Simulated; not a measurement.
# V2TaO3, a composed functional: a self-consistent calculation at fixed positions

Program: an electronic-structure code (development build), plane waves with its own PAW datasets. The cell is a known structure type with other elements put in, at an estimated volume. It was generated, and needn't be a real material.

## Input

Lengths are in Å, energies in eV and positions fractional. Keys for the starting density, mixing and convergence are left out.

```yaml
crystal:
  lattice:
    - [2.630609, 4.556348, 0.0]
    - [-2.630609, 4.556348, 0.0]
    - [0.0, 0.0, 3.537801]
  atoms:
    - { symbol: V, position: [0.3333, 0.3334, 0.5], spin: 2.0 }
    - { symbol: V, position: [0.6666, 0.6667, 0.5], spin: 2.0 }
    - { symbol: Ta, position: [0.0, 0.0, 0.0] }
    - { symbol: O, position: [0.5, 0.5, 0.0] }
    - { symbol: O, position: [0.5, 0.0, 0.0] }
    - { symbol: O, position: [0.0, 0.5, 0.0] }
kpoints:
  mp_grid: { grid: [4, 4, 5], shift: [0, 0, 0] }
magnetization:
  spin_polarized: true
scf:
  occupations: { method: fermi_dirac }
hamiltonian:
  pseudopotentials: { kind: paw }
  xc:
    exchange: pbe
    correlation: pbe
    exx: { coeff: 0.399, omega: 0.109 }
basis:
  ecutwfc: 420
```

## Result

- Free energy: -17455.3424 eV per cell, -2909.2237 eV per atom (its zero depends on the PAW datasets)
- Energy extrapolated to zero smearing: -17455.3421 eV per cell
- Valence electrons: 57
- k-points at the start of the run: 21
- Spin: collinear
- Total spin moment of the cell: about 3.0 μB

Electrons near each atom are the smooth valence density's integral over a sphere (radii in Å: V 1.40, Ta 1.40, O 0.95). The spheres may overlap, only waves up to 11 Å⁻¹ are summed, and the values aren't ionic charges. The spin moments are the program's own, from other spheres that don't overlap.

| Atom | Electrons | Spin moment, μB |
|---|---|---|
| V 1 | 11.70 | 2.30 |
| V 2 | 11.70 | 2.30 |
| Ta 3 | 10.49 | -1.39 |
| O 4 | 5.63 | -0.04 |
| O 5 | 5.63 | -0.04 |
| O 6 | 5.63 | -0.04 |

Long-wave Fourier components of the smooth valence density, as its integral over the cell times exp(-iG·r), in electrons:

| h k l | d, Å | Re | Im |
|---|---|---|---|
| 0 1 0 | 4.556 | -6.54 | 0.00 |
| 1 0 0 | 4.556 | -6.54 | 0.00 |
| 1 1 0 | 4.556 | -6.54 | 0.00 |
| 0 0 1 | 3.538 | 3.81 | 0.00 |
| 0 1 1 | 2.794 | 9.33 | 0.00 |
| 0 1 -1 | 2.794 | 9.33 | 0.00 |
| 1 0 1 | 2.794 | 9.33 | 0.00 |
| 1 0 -1 | 2.794 | 9.33 | 0.00 |
| 1 1 1 | 2.794 | 9.33 | 0.00 |
| 1 1 -1 | 2.794 | 9.33 | 0.00 |
| 1 -1 0 | 2.631 | 16.4 | 0.01 |
| 1 2 0 | 2.631 | 16.4 | 0.00 |
| 2 1 0 | 2.631 | 16.4 | 0.00 |
| 0 2 0 | 2.278 | 8.55 | 0.00 |

This state isn't known to be the ground state.
